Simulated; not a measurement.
# Sr, PBE: a self-consistent calculation at fixed positions

Program: an electronic-structure code (development build), plane waves with its own PAW datasets. The cell is a known structure type with other elements put in, then strained and with its atoms displaced. It was generated, and needn't be a real material.

## Input

Lengths are in Å, energies in eV and positions fractional. Keys for the starting density, mixing and convergence are left out.

```yaml
crystal:
  lattice:
    - [-2.253179, 2.223716, 2.236063]
    - [2.264314, -2.229995, 2.253477]
    - [2.277412, 2.254228, -2.242342]
  atoms:
    - { symbol: Sr, position: [0.002578, 0.960196, 0.949966] }
kpoints:
  mp_grid: { grid: [6, 6, 6], shift: [0.5, 0.5, 0.0] }
magnetization:
  spin_polarized: false
scf:
  occupations: { method: fermi_dirac }
  lower_state_search: "off"
hamiltonian:
  pseudopotentials: { kind: paw }
  xc: pbe
basis:
  ecutwfc: 420
```

## Result

- Free energy: -3544.1718 eV per cell, -3544.1718 eV per atom (its zero depends on the PAW datasets)
- Energy extrapolated to zero smearing: -3544.1538 eV per cell
- Valence electrons: 10
- k-points at the start of the run: 108
- Spin: not polarised

Electrons near each atom are the smooth valence density's integral over a sphere (radii in Å: Sr 1.40). The spheres may overlap, only waves up to 11 Å⁻¹ are summed, and the values aren't ionic charges.

| Atom | Electrons |
|---|---|
| Sr 1 | 8.02 |

Long-wave Fourier components of the smooth valence density, as its integral over the cell times exp(-iG·r), in electrons:

| h k l | d, Å | Re | Im |
|---|---|---|---|
| 0 0 1 | 3.206 | 4.67 | 1.52 |
| 0 1 0 | 3.201 | 4.75 | 1.21 |
| 1 0 -1 | 3.185 | 4.62 | -1.58 |
| 0 1 -1 | 3.175 | 4.86 | -0.31 |
| 1 -1 0 | 3.171 | 4.69 | -1.28 |
| 1 0 0 | 3.166 | 4.85 | -0.08 |
| 1 -1 -1 | 2.271 | 2.62 | -1.72 |
| 1 1 -1 | 2.245 | 3.05 | -0.25 |
| 1 -1 1 | 2.239 | 3.04 | 0.15 |
| 0 1 1 | 1.855 | 1.60 | 1.02 |
| 1 0 -2 | 1.851 | 1.51 | -1.13 |
| 1 -2 0 | 1.843 | 1.62 | -0.92 |
| 1 1 0 | 1.840 | 1.80 | 0.43 |
| 0 1 -2 | 1.840 | 1.72 | -0.68 |

This state isn't known to be the ground state.
